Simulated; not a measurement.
# Pr4Pd2P4O2, a composed functional: a self-consistent calculation at fixed positions

Program: an electronic-structure code (development build), plane waves with its own PAW datasets. The cell is a known structure type with other elements put in, at an estimated volume. It was generated, and needn't be a real material.

## Input

Lengths are in Å, energies in eV and positions fractional. Keys for the starting density, mixing and convergence are left out.

```yaml
crystal:
  lattice:
    - [0.0, 4.17224707, 0.0]
    - [7.41938927, -2.08612304, 0.0]
    - [-1.00567375, 2.08612304, -7.40941215]
  atoms:
    - { symbol: Pr, position: [0.13209, 0.95247, 0.68829] }
    - { symbol: Pr, position: [0.86791, 0.04753, 0.31171] }
    - { symbol: Pr, position: [0.17322, 0.61468, 0.26824] }
    - { symbol: Pr, position: [0.82678, 0.38532, 0.73176] }
    - { symbol: Pd, position: [0.4117, 0.69816, 0.87476] }
    - { symbol: Pd, position: [0.5883, 0.30184, 0.12524] }
    - { symbol: P, position: [0.1487, 0.2689, 0.9715] }
    - { symbol: P, position: [0.8513, 0.7311, 0.0285] }
    - { symbol: P, position: [0.5495, 0.646, 0.547] }
    - { symbol: P, position: [0.4505, 0.354, 0.453] }
    - { symbol: O, position: [0.277, 0.9241, 0.3701] }
    - { symbol: O, position: [0.723, 0.0759, 0.6299] }
kpoints:
  mp_grid: { grid: [5, 3, 3], shift: [0.5, 0.5, 0.5] }
magnetization:
  spin_polarized: false
scf:
  occupations: { method: fermi_dirac, width: 0.0233 }
  lower_state_search: "off"
hamiltonian:
  pseudopotentials: { kind: paw }
  xc: { exchange: { pbe: 0.53, rpw86: 0.47 }, correlation: pbe }
basis:
  ecutwfc: 420
```

## Result

- Free energy: -46037.7849 eV per cell, -3836.4821 eV per atom (its zero depends on the PAW datasets)
- Energy extrapolated to zero smearing: -46037.7138 eV per cell
- Valence electrons: 120
- k-points at the start of the run: 23
- Spin: not polarised

Electrons near each atom are the smooth valence density's integral over a sphere (radii in Å: Pr 1.40, Pd 1.40, P 1.39, O 0.95). The spheres may overlap, only waves up to 11 Å⁻¹ are summed, and the values aren't ionic charges.

| Atom | Electrons |
|---|---|
| Pr 1 | 10.44 |
| Pr 2 | 10.44 |
| Pr 3 | 10.46 |
| Pr 4 | 10.46 |
| Pd 5 | 17.49 |
| Pd 6 | 17.49 |
| P 7 | 4.72 |
| P 8 | 4.72 |
| P 9 | 4.77 |
| P 10 | 4.77 |
| O 11 | 5.69 |
| O 12 | 5.69 |

Long-wave Fourier components of the smooth valence density, as its integral over the cell times exp(-iG·r), in electrons:

| h k l | d, Å | Re | Im |
|---|---|---|---|
| 0 0 1 | 7.409 | 5.12 | 0.00 |
| 0 1 0 | 7.352 | -2.16 | 0.00 |
| 0 1 -1 | 5.610 | -5.58 | 0.00 |
| 0 1 1 | 4.900 | -25.2 | 0.00 |
| 1 0 0 | 3.911 | -9.77 | 0.00 |
| 1 -1 1 | 3.911 | -9.77 | 0.00 |
| 1 -1 0 | 3.839 | -11.4 | 0.00 |
| 1 0 1 | 3.839 | -11.4 | 0.00 |
| 0 0 2 | 3.705 | -15.8 | 0.00 |
| 0 2 0 | 3.676 | -8.24 | 0.00 |
| 0 1 -2 | 3.503 | 21.7 | 0.00 |
| 0 2 -1 | 3.485 | -23.8 | 0.00 |
| 1 0 -1 | 3.173 | -11.6 | 0.00 |
| 1 -1 2 | 3.173 | -11.6 | 0.00 |

This state isn't known to be the ground state.
